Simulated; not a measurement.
# IrF6Er2Sr, PBE: a self-consistent calculation at fixed positions

Program: an electronic-structure code (development build), plane waves with its own PAW datasets. The cell is a known structure type with other elements put in, then strained and with its atoms displaced. It was generated, and needn't be a real material.

## Input

Lengths are in Å, energies in eV and positions fractional. Keys for the starting density, mixing and convergence are left out.

```yaml
crystal:
  lattice:
    - [5.908879, -0.015551, 0.01868]
    - [2.897932, 5.103276, 0.02788]
    - [2.922341, 1.697011, 4.985335]
  atoms:
    - { symbol: Ir, position: [0.477293, 0.501226, 0.53285] }
    - { symbol: F, position: [0.735635, 0.679139, 0.310856] }
    - { symbol: F, position: [0.286055, 0.719095, 0.756675] }
    - { symbol: F, position: [0.753585, 0.282893, 0.693639] }
    - { symbol: F, position: [0.272087, 0.267866, 0.765815] }
    - { symbol: F, position: [0.206249, 0.748162, 0.354342] }
    - { symbol: F, position: [0.708504, 0.304538, 0.271435] }
    - { symbol: Er, position: [0.254057, 0.223847, 0.259797] }
    - { symbol: Er, position: [0.771483, 0.800791, 0.72607] }
    - { symbol: Sr, position: [0.976814, 0.002685, 0.04296] }
kpoints:
  mp_grid: { grid: [4, 4, 4], shift: [0.5, 0.0, 0.0] }
magnetization:
  spin_polarized: false
scf:
  occupations: { method: fermi_dirac }
  lower_state_search: "off"
hamiltonian:
  pseudopotentials: { kind: paw }
  xc: pbe
basis:
  ecutwfc: 420
```

## Result

- Free energy: -44500.7328 eV per cell, -4450.0733 eV per atom (its zero depends on the PAW datasets)
- Energy extrapolated to zero smearing: -44500.1683 eV per cell
- Valence electrons: 113
- k-points at the start of the run: 32
- Spin: not polarised

Electrons near each atom are the smooth valence density's integral over a sphere (radii in Å: Ir 1.40, F 0.96, Er 1.40, Sr 1.40). The spheres may overlap, only waves up to 11 Å⁻¹ are summed, and the values aren't ionic charges.

| Atom | Electrons |
|---|---|
| Ir 1 | 17.43 |
| F 2 | 6.83 |
| F 3 | 6.80 |
| F 4 | 6.81 |
| F 5 | 6.83 |
| F 6 | 6.81 |
| F 7 | 6.78 |
| Er 8 | 20.05 |
| Er 9 | 20.06 |
| Sr 10 | 8.26 |

Long-wave Fourier components of the smooth valence density, as its integral over the cell times exp(-iG·r), in electrons:

| h k l | d, Å | Re | Im |
|---|---|---|---|
| 0 0 1 | 4.970 | -18.7 | 2.08 |
| 1 0 0 | 4.867 | -7.15 | -0.79 |
| 0 1 0 | 4.829 | -5.83 | -0.88 |
| 1 1 1 | 4.817 | -20.5 | 1.58 |
| 1 0 1 | 4.232 | -3.32 | -4.13 |
| 0 1 1 | 4.223 | -4.28 | -5.16 |
| 1 1 0 | 4.196 | -1.06 | 5.78 |
| 1 0 -1 | 3.021 | 30.1 | 0.67 |
| 1 1 2 | 3.010 | 35.0 | -5.52 |
| 0 1 -1 | 3.006 | 34.3 | -4.49 |
| 1 -1 0 | 2.969 | 33.4 | -3.11 |
| 2 1 1 | 2.954 | 31.8 | -4.88 |
| 1 2 1 | 2.934 | 31.2 | -7.21 |
| 0 1 2 | 2.580 | -9.05 | 3.61 |

This state isn't known to be the ground state.
